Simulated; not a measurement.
# GaMn2Na3O6, r2SCAN with spin-orbit coupling: a self-consistent calculation at fixed positions

Program: an electronic-structure code (development build), plane waves with its own PAW datasets. The cell is a known structure type with other elements put in, then strained and with its atoms displaced. It was generated, and needn't be a real material.

## Input

Lengths are in Å, energies in eV and positions fractional. Keys for the starting density, mixing and convergence are left out.

```yaml
crystal:
  lattice:
    - [2.829926, 4.74884, -0.128662]
    - [2.762283, -4.709684, 0.172024]
    - [1.849887, 0.184461, -5.158002]
  atoms:
    - { symbol: Ga, position: [0.008202, 0.990312, 0.042001] }
    - { symbol: Mn, position: [0.64649, 0.35281, 0.977885] }
    - { symbol: Mn, position: [0.32284, 0.660318, 0.004275] }
    - { symbol: Na, position: [0.475378, 0.482114, 0.488065] }
    - { symbol: Na, position: [0.819702, 0.155203, 0.545881] }
    - { symbol: Na, position: [0.135116, 0.78152, 0.483871] }
    - { symbol: O, position: [0.626506, 0.965849, 0.158428] }
    - { symbol: O, position: [0.009886, 0.303033, 0.800431] }
    - { symbol: O, position: [0.370821, 0.033407, 0.77166] }
    - { symbol: O, position: [0.939592, 0.646371, 0.23833] }
    - { symbol: O, position: [0.775955, 0.806512, 0.795736] }
    - { symbol: O, position: [0.263572, 0.29179, 0.160283] }
kpoints:
  mp_grid: { grid: [4, 4, 4], shift: [0.5, 0.0, 0.5] }
magnetization:
  noncollinear: true
  spin_orbit: true
scf:
  occupations: { method: fermi_dirac }
hamiltonian:
  pseudopotentials: { kind: paw_fr }
  xc: r2scan
basis:
  ecutwfc: 500
```

## Result

- Free energy: -19468.9765 eV per cell, -1622.4147 eV per atom (its zero depends on the PAW datasets)
- Energy extrapolated to zero smearing: -19468.7726 eV per cell
- Valence electrons: 106
- k-points at the start of the run: 32
- Spin: spinor wavefunctions, with every site's spin moment under 0.01 μB

Electrons near each atom are the smooth valence density's integral over a sphere (radii in Å: Ga 1.40, Mn 1.40, Na 1.40, O 0.95). The spheres may overlap, only waves up to 11 Å⁻¹ are summed, and the values aren't ionic charges.

| Atom | Electrons |
|---|---|
| Ga 1 | 12.99 |
| Mn 2 | 14.26 |
| Mn 3 | 14.42 |
| Na 4 | 8.42 |
| Na 5 | 8.86 |
| Na 6 | 8.77 |
| O 7 | 5.63 |
| O 8 | 5.64 |
| O 9 | 5.63 |
| O 10 | 5.72 |
| O 11 | 5.61 |
| O 12 | 5.75 |

Long-wave Fourier components of the smooth valence density, as its integral over the cell times exp(-iG·r), in electrons:

| h k l | d, Å | Re | Im |
|---|---|---|---|
| 0 0 1 | 5.164 | 23.4 | 0.74 |
| 1 -1 0 | 4.721 | 1.80 | 0.15 |
| 0 1 0 | 4.624 | 0.77 | 0.65 |
| 1 0 0 | 4.591 | 1.77 | -0.19 |
| 1 0 1 | 4.150 | -8.12 | -3.10 |
| 0 1 1 | 3.993 | 6.92 | 1.97 |
| 1 -1 1 | 3.603 | 0.23 | -2.76 |
| 1 -1 -1 | 3.377 | 5.40 | 4.36 |
| 0 1 -1 | 3.074 | -4.60 | -4.12 |
| 1 0 -1 | 2.990 | 0.98 | 0.34 |
| 1 1 1 | 2.746 | 13.1 | -2.44 |
| 1 -2 0 | 2.713 | 0.02 | 6.68 |
| 2 -1 0 | 2.693 | 5.81 | 0.60 |
| 2 -1 1 | 2.643 | 20.5 | -0.28 |

A later search on this cell and these settings reached a state 436 meV per atom lower, so the state above isn't the ground state.
